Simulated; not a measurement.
# Al2Si2Na2, r2SCAN: a self-consistent calculation at fixed positions

Program: an electronic-structure code (development build), plane waves with its own PAW datasets. The cell is strained, with displaced atoms. It was generated, and needn't be a real material.

## Input

Lengths are in Å, energies in eV and positions fractional. Keys for the starting density, mixing and convergence are left out.

```yaml
crystal:
  lattice:
    - [4.215309, -0.076176, 0.080808]
    - [-0.076176, 4.242026, 0.046888]
    - [0.144204, 0.083672, 7.618457]
  atoms:
    - { symbol: Al, position: [0.756589, 0.240742, 0.991007] }
    - { symbol: Al, position: [0.248344, 0.760833, 0.998681] }
    - { symbol: Si, position: [0.251241, 0.204219, 0.223355] }
    - { symbol: Si, position: [0.700228, 0.753895, 0.765949] }
    - { symbol: Na, position: [0.256885, 0.262296, 0.625526] }
    - { symbol: Na, position: [0.742139, 0.729699, 0.37869] }
kpoints:
  mp_grid: { grid: [4, 4, 3], shift: [0.5, 0.5, 0.0] }
magnetization:
  spin_polarized: false
scf:
  occupations: { method: gaussian, width: 0.012 }
  lower_state_search: "off"
hamiltonian:
  pseudopotentials: { kind: paw }
  xc: r2scan
basis:
  ecutwfc: 500
```

## Result

- Free energy: -5336.4461 eV per cell, -889.4077 eV per atom (its zero depends on the PAW datasets)
- Energy extrapolated to zero smearing: -5336.4461 eV per cell
- Valence electrons: 32
- k-points at the start of the run: 24
- Spin: not polarised

Electrons near each atom are the smooth valence density's integral over a sphere (radii in Å: Al 1.40, Si 1.40, Na 1.40). The spheres may overlap, only waves up to 11 Å⁻¹ are summed, and the values aren't ionic charges.

| Atom | Electrons |
|---|---|
| Al 1 | 1.90 |
| Al 2 | 1.95 |
| Si 3 | 3.15 |
| Si 4 | 3.17 |
| Na 5 | 8.24 |
| Na 6 | 8.24 |

Long-wave Fourier components of the smooth valence density, as the integral over the cell of the density times exp(-iG·r), in electrons:

| h k l | d, Å | Re | Im |
|---|---|---|---|
| 0 0 1 | 7.613 | -6.41 | 0.34 |
| 0 1 0 | 4.239 | -0.65 | 0.06 |
| 1 0 0 | 4.211 | -1.31 | -0.11 |
| 0 0 2 | 3.806 | -1.40 | -0.13 |
| 1 0 1 | 3.747 | 6.88 | -0.82 |
| 0 1 1 | 3.740 | 7.74 | -0.46 |
| 0 1 -1 | 3.668 | -5.30 | 0.01 |
| 1 0 -1 | 3.626 | -6.13 | 0.24 |
| 1 -1 0 | 3.044 | 14.5 | -0.24 |
| 1 1 0 | 2.934 | -14.1 | -0.97 |
| 1 0 2 | 2.880 | -13.3 | 0.24 |
| 0 1 2 | 2.865 | -13.7 | -0.15 |
| 1 -1 1 | 2.837 | -10.9 | 0.31 |
| 1 -1 -1 | 2.815 | -8.64 | 0.09 |

This state isn't known to be the ground state.
